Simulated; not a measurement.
# K2Li2Cr2O8F, a composed functional: a self-consistent calculation at fixed positions

Program: an electronic-structure code (development build), plane waves with its own PAW datasets. The cell is a crystal's, with a point defect. It was generated, and needn't be a real material.

## Input

Lengths are in Å, energies in eV and positions fractional. Keys for the starting density, mixing and convergence are left out.

```yaml
crystal:
  lattice:
    - [5.270027, -0.084783, 0.003001]
    - [-2.708438, 4.641834, -0.016188]
    - [0.005096, -0.028805, 8.991275]
  atoms:
    - { symbol: K, position: [0.998137, 0.999087, 0.99797] }
    - { symbol: K, position: [0.999353, 0.9932, 0.50599] }
    - { symbol: Li, position: [0.338434, 0.66556, 0.18338] }
    - { symbol: Li, position: [0.655184, 0.329609, 0.683853] }
    - { symbol: Cr, position: [0.341526, 0.671454, 0.799516] }
    - { symbol: Cr, position: [0.657295, 0.33345, 0.297818] }
    - { symbol: O, position: [0.331265, 0.658902, 0.980312] }
    - { symbol: O, position: [0.659363, 0.32681, 0.475045] }
    - { symbol: O, position: [0.376433, 0.339982, 0.243177] }
    - { symbol: O, position: [0.646342, 0.025088, 0.233741] }
    - { symbol: O, position: [0.959552, 0.609092, 0.236784] }
    - { symbol: O, position: [0.343743, 0.374517, 0.737566] }
    - { symbol: O, position: [0.038202, 0.646904, 0.733655] }
    - { symbol: O, position: [0.60221, 0.970777, 0.740508] }
    - { symbol: F, position: [0.377041, 0.808865, 0.524281] }
kpoints:
  mp_grid: { grid: [4, 4, 2], shift: [0.5, 0.5, 0.0] }
magnetization:
  spin_polarized: false
scf:
  occupations: { method: cold, width: 0.1622 }
  lower_state_search: "off"
hamiltonian:
  pseudopotentials: { kind: paw }
  xc: { exchange: r2scan, correlation: pbesol }
basis:
  ecutwfc: 500
```

## Result

- Free energy: -15651.1514 eV per cell, -1043.4101 eV per atom (its zero depends on the PAW datasets)
- Energy extrapolated to zero smearing: -15651.1567 eV per cell
- Valence electrons: 107
- k-points at the start of the run: 16
- Spin: not polarised

Electrons near each atom are the smooth valence density's integral over a sphere (radii in Å: K 1.40, Li 1.40, Cr 1.40, O 0.95, F 0.96). The spheres may overlap, only waves up to 11 Å⁻¹ are summed, and the values aren't ionic charges.

| Atom | Electrons |
|---|---|
| K 1 | 7.80 |
| K 2 | 7.82 |
| Li 3 | 4.13 |
| Li 4 | 4.11 |
| Cr 5 | 17.07 |
| Cr 6 | 17.23 |
| O 7 | 5.77 |
| O 8 | 5.77 |
| O 9 | 5.82 |
| O 10 | 5.67 |
| O 11 | 5.77 |
| O 12 | 5.71 |
| O 13 | 5.72 |
| O 14 | 5.80 |
| F 15 | 6.58 |

Long-wave Fourier components of the smooth valence density, as its integral over the cell times exp(-iG·r), in electrons:

| h k l | d, Å | Re | Im |
|---|---|---|---|
| 0 0 1 | 8.991 | -6.79 | 1.18 |
| 1 -1 0 | 4.636 | -14.5 | 2.11 |
| 0 1 0 | 4.598 | -6.39 | 5.70 |
| 1 0 0 | 4.509 | -15.4 | -5.40 |
| 0 0 2 | 4.496 | -23.4 | 5.14 |
| 1 -1 1 | 4.127 | -14.3 | 12.7 |
| 1 -1 -1 | 4.113 | 24.9 | 15.4 |
| 0 1 -1 | 4.104 | 17.6 | 8.97 |
| 0 1 1 | 4.083 | -22.1 | 10.8 |
| 1 0 -1 | 4.034 | -15.4 | -10.3 |
| 1 0 1 | 4.027 | 24.3 | -11.0 |
| 1 -1 2 | 3.234 | 14.3 | 0.17 |
| 0 1 -2 | 3.225 | 18.0 | 11.5 |
| 1 -1 -2 | 3.221 | 12.7 | 5.37 |

This state isn't known to be the ground state.
